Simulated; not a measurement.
# Se4Ga2Cd, PBE: a self-consistent calculation at fixed positions

Program: an electronic-structure code (development build), plane waves with its own PAW datasets. The cell is strained, with displaced atoms. It was generated, and needn't be a real material.

## Input

Lengths are in Å, energies in eV and positions fractional. Keys for the starting density, mixing and convergence are left out.

```yaml
crystal:
  lattice:
    - [-0.112668, 5.687532, 0.083269]
    - [5.959825, -0.112668, -0.037231]
    - [2.958359, 2.709644, -5.538554]
  atoms:
    - { symbol: Se, position: [0.452692, 0.373498, 0.684431] }
    - { symbol: Se, position: [0.582458, 0.147879, 0.306998] }
    - { symbol: Se, position: [0.893876, 0.892828, 0.721499] }
    - { symbol: Se, position: [0.109605, 0.574009, 0.277129] }
    - { symbol: Ga, position: [0.720202, 0.232473, 0.526506] }
    - { symbol: Ga, position: [0.495947, 0.490178, 0.011062] }
    - { symbol: Cd, position: [0.984692, 0.009431, 0.018215] }
kpoints:
  mp_grid: { grid: [4, 4, 3], shift: [0.5, 0.5, 0.5] }
magnetization:
  spin_polarized: false
scf:
  occupations: { method: fermi_dirac }
  lower_state_search: "off"
hamiltonian:
  pseudopotentials: { kind: paw }
  xc: pbe
basis:
  ecutwfc: 420
```

## Result

- Free energy: -37698.3492 eV per cell, -5385.4785 eV per atom (its zero depends on the PAW datasets)
- Energy extrapolated to zero smearing: -37698.3491 eV per cell
- Valence electrons: 110
- k-points at the start of the run: 24
- Spin: not polarised

Electrons near each atom are the smooth valence density's integral over a sphere (radii in Å: Se 1.40, Ga 1.40, Cd 1.40). The spheres may overlap, only waves up to 11 Å⁻¹ are summed, and the values aren't ionic charges.

| Atom | Electrons |
|---|---|
| Se 1 | 15.41 |
| Se 2 | 15.24 |
| Se 3 | 15.02 |
| Se 4 | 15.03 |
| Ga 5 | 13.10 |
| Ga 6 | 11.88 |
| Cd 7 | 18.63 |

Long-wave Fourier components of the smooth valence density, as its integral over the cell times exp(-iG·r), in electrons:

| h k l | d, Å | Re | Im |
|---|---|---|---|
| 0 0 1 | 5.560 | 1.89 | -1.21 |
| 0 1 1 | 5.276 | 3.87 | 19.8 |
| 0 1 0 | 5.225 | 4.24 | -18.9 |
| 1 0 0 | 5.119 | 0.14 | 14.8 |
| 1 0 1 | 5.003 | 4.98 | -12.3 |
| 1 -1 0 | 4.193 | 15.5 | -7.27 |
| 1 1 1 | 4.035 | 14.9 | -0.72 |
| 1 -1 -1 | 3.395 | 28.9 | -32.5 |
| 1 -1 1 | 3.302 | 35.9 | 43.9 |
| 1 1 0 | 3.284 | 34.5 | 47.6 |
| 1 1 2 | 3.247 | 32.5 | -46.5 |
| 0 1 2 | 3.163 | 4.35 | -7.36 |
| 1 0 -1 | 3.145 | 17.9 | -6.60 |
| 0 1 -1 | 3.131 | 6.08 | 7.59 |

This state isn't known to be the ground state.
